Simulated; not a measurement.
# Ir4Se8, PBE: a self-consistent calculation at fixed positions

Program: an electronic-structure code (development build), plane waves with its own PAW datasets. The cell is a known structure type with other elements put in, then strained and with its atoms displaced. It was generated, and needn't be a real material.

## Input

Lengths are in Å, energies in eV and positions fractional. Keys for the starting density, mixing and convergence are left out.

```yaml
crystal:
  lattice:
    - [6.131391, 0.00549, -0.075116]
    - [0.00549, 5.970189, -0.055132]
    - [-0.075116, -0.055132, 5.947259]
  atoms:
    - { symbol: Ir, position: [0.013951, 0.001228, 0.001103] }
    - { symbol: Ir, position: [0.48409, 0.990374, 0.511692] }
    - { symbol: Ir, position: [0.547747, 0.478952, 0.996938] }
    - { symbol: Ir, position: [0.994433, 0.521233, 0.518527] }
    - { symbol: Se, position: [0.33687, 0.429477, 0.374623] }
    - { symbol: Se, position: [0.12282, 0.596272, 0.870652] }
    - { symbol: Se, position: [0.853007, 0.135189, 0.612766] }
    - { symbol: Se, position: [0.636852, 0.871199, 0.138841] }
    - { symbol: Se, position: [0.61886, 0.619533, 0.619384] }
    - { symbol: Se, position: [0.906793, 0.369477, 0.124251] }
    - { symbol: Se, position: [0.12682, 0.880398, 0.365462] }
    - { symbol: Se, position: [0.396937, 0.142312, 0.915813] }
kpoints:
  mp_grid: { grid: [3, 3, 3], shift: [0.0, 0.5, 0.5] }
magnetization:
  spin_polarized: false
scf:
  occupations: { method: fermi_dirac }
  lower_state_search: "off"
hamiltonian:
  pseudopotentials: { kind: paw }
  xc: pbe
basis:
  ecutwfc: 420
```

## Result

- Free energy: -91493.9875 eV per cell, -7624.4990 eV per atom (its zero depends on the PAW datasets)
- Energy extrapolated to zero smearing: -91493.8672 eV per cell
- Valence electrons: 196
- k-points at the start of the run: 14
- Spin: not polarised

Electrons near each atom are the smooth valence density's integral over a sphere (radii in Å: Ir 1.40, Se 1.40). The spheres may overlap, only waves up to 11 Å⁻¹ are summed, and the values aren't ionic charges.

| Atom | Electrons |
|---|---|
| Ir 1 | 16.11 |
| Ir 2 | 16.07 |
| Ir 3 | 16.25 |
| Ir 4 | 16.40 |
| Se 5 | 15.21 |
| Se 6 | 15.30 |
| Se 7 | 15.12 |
| Se 8 | 15.13 |
| Se 9 | 15.29 |
| Se 10 | 15.35 |
| Se 11 | 15.30 |
| Se 12 | 15.34 |

Long-wave Fourier components of the smooth valence density, as its integral over the cell times exp(-iG·r), in electrons:

| h k l | d, Å | Re | Im |
|---|---|---|---|
| 1 0 0 | 6.130 | 2.75 | 0.94 |
| 0 1 0 | 5.969 | -5.85 | 0.31 |
| 0 0 1 | 5.945 | 0.72 | -2.18 |
| 1 0 -1 | 4.322 | 4.48 | 4.42 |
| 1 1 0 | 4.280 | -1.95 | -0.09 |
| 1 -1 0 | 4.274 | -3.99 | 2.86 |
| 0 1 -1 | 4.252 | -1.53 | -4.80 |
| 1 0 1 | 4.216 | -4.52 | -1.05 |
| 0 1 1 | 4.174 | 4.48 | -14.3 |
| 1 1 -1 | 3.525 | 8.53 | 0.76 |
| 1 -1 -1 | 3.477 | 10.2 | -4.05 |
| 1 -1 1 | 3.463 | 18.1 | -12.4 |
| 1 1 1 | 3.424 | 3.81 | -0.17 |
| 2 0 0 | 3.065 | 36.9 | -7.57 |

This state isn't known to be the ground state.
